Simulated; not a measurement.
# Tl4S4Tb4Sb4Br4Se4, PBEsol: a self-consistent calculation at fixed positions

Program: an electronic-structure code (development build), plane waves with its own PAW datasets. The cell is a stack of two films. It was generated, and needn't be a real material.

## Input

Lengths are in Å, energies in eV and positions fractional. Keys for the starting density, mixing and convergence are left out.

```yaml
crystal:
  lattice:
    - [4.080084, 0.005295, -0.018562]
    - [0.011279, 8.826445, -0.020189]
    - [-0.084711, -0.043252, 18.872248]
  atoms:
    - { symbol: Tl, position: [0.39065, 0.537378, 0.052271] }
    - { symbol: Tl, position: [0.382794, 0.506516, 0.286274] }
    - { symbol: Tl, position: [0.886974, 0.276109, 0.160708] }
    - { symbol: Tl, position: [0.895363, 0.26052, 0.402413] }
    - { symbol: S, position: [0.849766, 0.901418, 0.056187] }
    - { symbol: S, position: [0.88965, 0.897968, 0.278385] }
    - { symbol: S, position: [0.37075, 0.880277, 0.175484] }
    - { symbol: S, position: [0.377476, 0.881772, 0.398182] }
    - { symbol: Tb, position: [0.393534, 0.178687, 0.057937] }
    - { symbol: Tb, position: [0.425844, 0.169188, 0.292235] }
    - { symbol: Tb, position: [0.888807, 0.596217, 0.167334] }
    - { symbol: Tb, position: [0.886935, 0.592359, 0.39894] }
    - { symbol: Sb, position: [0.645038, 0.760581, 0.992797] }
    - { symbol: Sb, position: [0.098609, 0.508145, 0.855028] }
    - { symbol: Sb, position: [0.594023, 0.236749, 0.600694] }
    - { symbol: Sb, position: [0.088684, 0.019602, 0.739511] }
    - { symbol: Br, position: [0.605886, 0.151902, 0.829239] }
    - { symbol: Br, position: [0.054104, 0.114152, 0.492227] }
    - { symbol: Br, position: [0.615591, 0.647453, 0.752277] }
    - { symbol: Br, position: [0.118402, 0.633236, 0.56487] }
    - { symbol: Se, position: [0.543942, 0.474527, 0.941877] }
    - { symbol: Se, position: [0.070319, 0.813155, 0.885133] }
    - { symbol: Se, position: [0.575544, 0.971207, 0.64128] }
    - { symbol: Se, position: [0.053486, 0.313392, 0.693225] }
kpoints:
  mp_grid: { grid: [5, 2, 1], shift: [0.0, 0.5, 0.0] }
magnetization:
  spin_polarized: false
scf:
  occupations: { method: fermi_dirac }
  lower_state_search: "off"
hamiltonian:
  pseudopotentials: { kind: paw }
  xc: pbesol
basis:
  ecutwfc: 420
```

## Result

- Free energy: -146325.5799 eV per cell, -6096.8992 eV per atom (its zero depends on the PAW datasets)
- Energy extrapolated to zero smearing: -146323.8291 eV per cell
- Valence electrons: 304
- k-points at the start of the run: 5
- Spin: not polarised

Electrons near each atom are the smooth valence density's integral over a sphere (radii in Å: Tl 1.40, S 1.32, Tb 1.40, Sb 1.40, Br 1.40, Se 1.40). The spheres may overlap, only waves up to 11 Å⁻¹ are summed, and the values aren't ionic charges.

| Atom | Electrons |
|---|---|
| Tl 1 | 11.81 |
| Tl 2 | 11.42 |
| Tl 3 | 11.45 |
| Tl 4 | 11.64 |
| S 5 | 5.86 |
| S 6 | 4.93 |
| S 7 | 5.00 |
| S 8 | 4.98 |
| Tb 9 | 16.86 |
| Tb 10 | 16.85 |
| Tb 11 | 16.90 |
| Tb 12 | 16.78 |
| Sb 13 | 13.84 |
| Sb 14 | 12.98 |
| Sb 15 | 13.01 |
| Sb 16 | 12.87 |
| Br 17 | 6.02 |
| Br 18 | 6.31 |
| Br 19 | 5.96 |
| Br 20 | 5.95 |
| Se 21 | 15.49 |
| Se 22 | 14.87 |
| Se 23 | 15.02 |
| Se 24 | 14.90 |

Long-wave Fourier components of the smooth valence density, as its integral over the cell times exp(-iG·r), in electrons:

| h k l | d, Å | Re | Im |
|---|---|---|---|
| 0 0 1 | 18.872 | 27.0 | -9.06 |
| 0 0 2 | 9.436 | -10.7 | -2.15 |
| 0 1 0 | 8.826 | -20.3 | -18.0 |
| 0 1 -1 | 8.009 | -19.3 | 6.08 |
| 0 1 1 | 7.981 | -25.4 | 48.5 |
| 0 1 -2 | 6.461 | 13.6 | 41.1 |
| 0 1 2 | 6.431 | -38.0 | -5.85 |
| 0 0 3 | 6.290 | 33.0 | -5.37 |
| 0 1 -3 | 5.134 | 25.3 | -10.8 |
| 0 1 3 | 5.112 | 4.90 | -21.8 |
| 0 0 4 | 4.718 | -28.7 | 8.78 |
| 0 2 0 | 4.413 | 0.26 | -30.1 |
| 0 2 -1 | 4.302 | 32.4 | -2.04 |
| 0 2 1 | 4.293 | -24.3 | 19.2 |

This state isn't known to be the ground state.
